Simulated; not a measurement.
# Ga9N8, r2SCAN: a self-consistent calculation at fixed positions

Program: an electronic-structure code (development build), plane waves with its own PAW datasets. The cell is a slab in vacuum. It was generated, and needn't be a real material.

## Input

Lengths are in Å, energies in eV and positions fractional. Keys for the starting density, mixing and convergence are left out.

```yaml
crystal:
  lattice:
    - [9.81001068, 0.0, 0.0]
    - [-4.90500534, 8.49571846, 0.0]
    - [0.0, 0.0, 12.0]
  atoms:
    - { symbol: Ga, position: [0.0, 0.0, 0.5], spin: 0.3333 }
    - { symbol: Ga, position: [0.0, 0.333333333, 0.5] }
    - { symbol: Ga, position: [0.0, 0.666666667, 0.5] }
    - { symbol: Ga, position: [0.333333333, 0.0, 0.5] }
    - { symbol: Ga, position: [0.333333333, 0.333333333, 0.5] }
    - { symbol: Ga, position: [0.333333333, 0.666666667, 0.5] }
    - { symbol: Ga, position: [0.666666667, 0.0, 0.5], spin: 0.3333 }
    - { symbol: Ga, position: [0.666666667, 0.333333333, 0.5] }
    - { symbol: Ga, position: [0.666666667, 0.666666667, 0.5], spin: 0.3333 }
    - { symbol: "N", position: [0.111111111, 0.222222222, 0.5] }
    - { symbol: "N", position: [0.111111111, 0.555555556, 0.5] }
    - { symbol: "N", position: [0.111111111, 0.888888889, 0.5] }
    - { symbol: "N", position: [0.444444444, 0.222222222, 0.5] }
    - { symbol: "N", position: [0.444444444, 0.555555556, 0.5] }
    - { symbol: "N", position: [0.444444444, 0.888888889, 0.5] }
    - { symbol: "N", position: [0.777777778, 0.222222222, 0.5] }
    - { symbol: "N", position: [0.777777778, 0.555555556, 0.5] }
kpoints:
  mp_grid: { grid: [2, 2, 1], shift: [0.0, 0.0, 0.0] }
magnetization:
  spin_polarized: true
scf:
  occupations: { method: fermi_dirac, width: 0.0485 }
hamiltonian:
  pseudopotentials: { kind: paw }
  xc: r2scan
basis:
  ecutwfc: 500
total_charge: 2
```

## Result

- Free energy: -37185.0900 eV per cell, -2187.3582 eV per atom (its zero depends on the PAW datasets)
- Energy extrapolated to zero smearing: -37185.0538 eV per cell
- Valence electrons: 155
- k-points at the start of the run: 2
- Spin: collinear
- Total spin moment of the cell: about 1.0 μB

Electrons near each atom are the smooth valence density's integral over a sphere (radii in Å: Ga 1.40, N 1.02). The spheres may overlap, only waves up to 11 Å⁻¹ are summed, and the values aren't ionic charges. The spin moments are the program's own, from other spheres that don't overlap.

| Atom | Electrons | Spin moment, μB |
|---|---|---|
| Ga 1 | 12.22 | 0.00 |
| Ga 2 | 12.66 | 0.00 |
| Ga 3 | 12.66 | 0.00 |
| Ga 4 | 12.65 | 0.00 |
| Ga 5 | 12.65 | 0.00 |
| Ga 6 | 12.66 | 0.00 |
| Ga 7 | 12.22 | 0.00 |
| Ga 8 | 12.65 | 0.00 |
| Ga 9 | 12.22 | 0.00 |
| N 10 | 4.92 | 0.07 |
| N 11 | 4.91 | 0.18 |
| N 12 | 4.92 | 0.07 |
| N 13 | 4.92 | 0.16 |
| N 14 | 4.92 | 0.07 |
| N 15 | 4.92 | 0.07 |
| N 16 | 4.92 | 0.07 |
| N 17 | 4.92 | 0.07 |

Long-wave Fourier components of the smooth valence density, as its integral over the cell times exp(-iG·r), in electrons:

| h k l | d, Å | Re | Im |
|---|---|---|---|
| 0 0 1 | 12.000 | -151 | 0.00 |
| 0 1 0 | 8.496 | -3.75 | -3.15 |
| 1 0 0 | 8.496 | -0.85 | -4.82 |
| 1 -1 0 | 8.496 | -3.75 | -3.15 |
| 0 1 1 | 6.934 | 3.65 | 3.06 |
| 0 1 -1 | 6.934 | 3.65 | 3.06 |
| 1 0 1 | 6.934 | 0.83 | 4.69 |
| 1 0 -1 | 6.934 | 0.83 | 4.69 |
| 1 -1 1 | 6.934 | 3.65 | 3.06 |
| 1 -1 -1 | 6.934 | 3.65 | 3.06 |
| 0 0 2 | 6.000 | 140 | 0.00 |
| 1 1 0 | 4.905 | 2.27 | -3.94 |
| 1 -2 0 | 4.905 | -4.55 | 0.00 |
| 2 -1 0 | 4.905 | 2.27 | -3.94 |

This state isn't known to be the ground state.
